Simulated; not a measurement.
# S6P2Hg2, PBE: a self-consistent calculation at fixed positions

Program: an electronic-structure code (development build), plane waves with its own PAW datasets. The cell is a known structure type with other elements put in, then strained and with its atoms displaced. It was generated, and needn't be a real material.

## Input

Lengths are in Å, energies in eV and positions fractional. Keys for the starting density, mixing and convergence are left out.

```yaml
crystal:
  lattice:
    - [5.659577, 3.566087, 0.033842]
    - [5.630327, -3.519232, -0.0578]
    - [1.577847, -3.606643, -5.400024]
  atoms:
    - { symbol: S, position: [0.188804, 0.139573, 0.045011] }
    - { symbol: S, position: [0.808083, 0.870506, 0.952451] }
    - { symbol: P, position: [0.334322, 0.953724, 0.39415] }
    - { symbol: P, position: [0.644759, 0.080761, 0.586559] }
    - { symbol: S, position: [0.294543, 0.209758, 0.516098] }
    - { symbol: S, position: [0.741409, 0.772618, 0.481847] }
    - { symbol: S, position: [0.289897, 0.653243, 0.631721] }
    - { symbol: S, position: [0.708155, 0.356429, 0.339357] }
    - { symbol: Hg, position: [0.251251, 0.733528, 0.9772] }
    - { symbol: Hg, position: [0.731304, 0.275542, 0.998126] }
kpoints:
  mp_grid: { grid: [3, 4, 4], shift: [0.5, 0.5, 0.5] }
magnetization:
  spin_polarized: false
scf:
  occupations: { method: fermi_dirac }
  lower_state_search: "off"
hamiltonian:
  pseudopotentials: { kind: paw }
  xc: pbe
basis:
  ecutwfc: 420
```

## Result

- Free energy: -34549.6722 eV per cell, -3454.9672 eV per atom (its zero depends on the PAW datasets)
- Energy extrapolated to zero smearing: -34549.5898 eV per cell
- Valence electrons: 86
- k-points at the start of the run: 24
- Spin: not polarised

Electrons near each atom are the smooth valence density's integral over a sphere (radii in Å: S 1.32, P 1.39, Hg 1.40). The spheres may overlap, only waves up to 11 Å⁻¹ are summed, and the values aren't ionic charges.

| Atom | Electrons |
|---|---|
| S 1 | 5.55 |
| S 2 | 5.47 |
| P 3 | 5.53 |
| P 4 | 5.53 |
| S 5 | 5.57 |
| S 6 | 5.25 |
| S 7 | 5.44 |
| S 8 | 5.44 |
| Hg 9 | 18.55 |
| Hg 10 | 18.55 |

Long-wave Fourier components of the smooth valence density, as the integral over the cell of the density times exp(-iG·r), in electrons:

| h k l | d, Å | Re | Im |
|---|---|---|---|
| 0 1 1 | 5.593 | -10.1 | -0.52 |
| 1 0 0 | 5.544 | -6.67 | -0.14 |
| 1 1 0 | 5.407 | 27.7 | 1.36 |
| 0 0 1 | 5.349 | 22.1 | 1.76 |
| 1 0 -1 | 4.933 | 2.50 | 0.45 |
| 0 1 0 | 4.807 | 3.89 | -0.37 |
| 1 1 1 | 4.505 | 24.4 | 2.40 |
| 1 -1 -1 | 3.542 | -16.0 | 1.35 |
| 1 1 -1 | 3.352 | 33.3 | -1.86 |
| 2 1 0 | 3.329 | -7.14 | -0.16 |
| 0 1 2 | 3.323 | -0.88 | -0.07 |
| 1 2 1 | 3.310 | -14.7 | 0.04 |
| 1 0 1 | 3.264 | 7.48 | 0.34 |
| 1 -1 -2 | 2.989 | -19.2 | 1.24 |

This state isn't known to be the ground state.
